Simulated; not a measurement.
# Sr2Ni2O4, PBEsol: a self-consistent calculation at fixed positions

Program: an electronic-structure code (development build), plane waves with its own PAW datasets. The cell matches entry 2002309 of the Crystallography Open Database, at 1.005 times its volume per atom.

## Input

Lengths are in Å, energies in eV and positions fractional. Keys for the starting density, mixing and convergence are left out.

```yaml
crystal:
  lattice:
    - [3.587393, 0.0, 0.0]
    - [1.793697, -8.195606, 0.0]
    - [0.0, 0.0, -3.92199]
  atoms:
    - { symbol: Sr, position: [0.331, 0.338, 0.75] }
    - { symbol: Sr, position: [0.669, 0.662, 0.25] }
    - { symbol: Ni, position: [0.061, 0.878, 0.75], spin: 2, spin_axis: [0.78341, 0.41581, -0.46192] }
    - { symbol: Ni, position: [0.939, 0.122, 0.25], spin: 2, spin_axis: [0.44217, -0.31546, -0.83963] }
    - { symbol: O, position: [0.945, 0.11, 0.75] }
    - { symbol: O, position: [0.055, 0.89, 0.25] }
    - { symbol: O, position: [0.181, 0.638, 0.75] }
    - { symbol: O, position: [0.819, 0.362, 0.25] }
kpoints:
  mp_grid: { grid: [5, 3, 5], shift: [0.0, 0.0, 0.5] }
magnetization:
  noncollinear: true
  spin_orbit: false
scf:
  occupations: { method: fermi_dirac }
hamiltonian:
  pseudopotentials: { kind: paw }
  xc: pbesol
basis:
  ecutwfc: 420
```

## Result

- Free energy: -20841.9655 eV per cell, -2605.2457 eV per atom (its zero depends on the PAW datasets)
- Energy extrapolated to zero smearing: -20841.9059 eV per cell
- Valence electrons: 80
- k-points at the start of the run: 24
- Spin: spinor wavefunctions
- Total spin moment of the cell: about (1.0, 0.1, -1.1) μB

Electrons near each atom are the smooth valence density's integral over a sphere (radii in Å: Sr 1.40, Ni 1.38, O 0.95). The spheres may overlap, only waves up to 11 Å⁻¹ are summed, and the values aren't ionic charges. The spin moments are the program's own, under a smooth weight round each atom that overlaps its neighbours', so an atom can show some of a neighbour's spin and they needn't add up to the total.

| Atom | Electrons | Spin moment (x, y, z), μB |
|---|---|---|
| Sr 1 | 8.14 | 0.00, 0.00, 0.00 |
| Sr 2 | 8.14 | 0.00, 0.00, 0.00 |
| Ni 3 | 18.03 | 0.43, 0.04, -0.46 |
| Ni 4 | 18.03 | 0.43, 0.04, -0.46 |
| O 5 | 5.63 | 0.12, 0.01, -0.13 |
| O 6 | 5.63 | 0.12, 0.01, -0.13 |
| O 7 | 5.60 | 0.03, 0.00, -0.03 |
| O 8 | 5.60 | 0.03, 0.00, -0.03 |

Long-wave Fourier components of the smooth valence density, as its integral over the cell times exp(-iG·r), in electrons:

| h k l | d, Å | Re | Im |
|---|---|---|---|
| 0 1 0 | 8.196 | 16.9 | 0.00 |
| 0 2 0 | 4.098 | -4.30 | 0.00 |
| 0 1 1 | 3.538 | -12.0 | 0.00 |
| 0 1 -1 | 3.538 | 12.0 | 0.00 |
| 1 0 0 | 3.504 | 34.5 | 0.00 |
| 1 1 0 | 3.504 | 34.5 | 0.00 |
| 1 -1 0 | 2.999 | 16.1 | 0.00 |
| 1 2 0 | 2.999 | 16.1 | 0.00 |
| 0 2 1 | 2.833 | -17.0 | 0.00 |
| 0 2 -1 | 2.833 | 17.0 | 0.00 |
| 0 3 0 | 2.732 | -5.71 | 0.00 |
| 1 0 1 | 2.613 | 20.9 | 0.00 |
| 1 0 -1 | 2.613 | -20.9 | 0.00 |
| 1 1 1 | 2.613 | -20.9 | 0.00 |

This state isn't known to be the ground state.
